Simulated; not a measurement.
# N3Y, PBE: a self-consistent calculation at fixed positions

Program: an electronic-structure code (development build), plane waves with its own PAW datasets. The cell is a known structure type with other elements put in, at an estimated volume. It was generated, and needn't be a real material.

## Input

Lengths are in Å, energies in eV and positions fractional. Keys for the starting density, mixing and convergence are left out.

```yaml
crystal:
  lattice:
    - [0.0, 3.015684, 3.015684]
    - [3.015684, 0.0, 3.015684]
    - [3.015684, 3.015684, 0.0]
  atoms:
    - { symbol: "N", position: [0.25, 0.25, 0.25] }
    - { symbol: "N", position: [0.75, 0.75, 0.75] }
    - { symbol: "Y", position: [0.0, 0.0, 0.0] }
    - { symbol: "N", position: [0.5, 0.5, 0.5] }
kpoints:
  mp_grid: { grid: [5, 5, 5], shift: [0.0, 0.0, 0.0] }
magnetization:
  spin_polarized: false
scf:
  occupations: { method: fermi_dirac, width: 0.0579 }
  lower_state_search: "off"
hamiltonian:
  pseudopotentials: { kind: paw }
  xc: pbe
basis:
  ecutwfc: 420
```

## Result

- Free energy: -4994.3445 eV per cell, -1248.5861 eV per atom (its zero depends on the PAW datasets)
- Energy extrapolated to zero smearing: -4994.3236 eV per cell
- Valence electrons: 26
- k-points at the start of the run: 10
- Spin: not polarised

Electrons near each atom are the smooth valence density's integral over a sphere (radii in Å: N 1.02, Y 1.40). The spheres may overlap, only waves up to 11 Å⁻¹ are summed, and the values aren't ionic charges.

| Atom | Electrons |
|---|---|
| N 1 | 4.40 |
| N 2 | 4.40 |
| Y 3 | 8.67 |
| N 4 | 4.15 |

Long-wave Fourier components of the smooth valence density, as its integral over the cell times exp(-iG·r), in electrons:

| h k l | d, Å | Re | Im |
|---|---|---|---|
| 0 0 1 | 3.482 | 2.44 | 0.00 |
| 0 1 0 | 3.482 | 2.44 | 0.00 |
| 1 0 0 | 3.482 | 2.44 | 0.00 |
| 1 1 1 | 3.482 | 2.44 | 0.00 |
| 0 1 1 | 3.016 | 1.75 | 0.00 |
| 1 0 1 | 3.016 | 1.75 | 0.00 |
| 1 1 0 | 3.016 | 1.75 | 0.00 |
| 0 1 -1 | 2.132 | 9.68 | 0.00 |
| 1 0 -1 | 2.132 | 9.68 | 0.00 |
| 1 1 2 | 2.132 | 9.68 | 0.00 |
| 1 2 1 | 2.132 | 9.68 | 0.00 |
| 1 -1 0 | 2.132 | 9.68 | 0.00 |
| 2 1 1 | 2.132 | 9.68 | 0.00 |
| 0 1 2 | 1.819 | 0.77 | 0.00 |

This state isn't known to be the ground state.
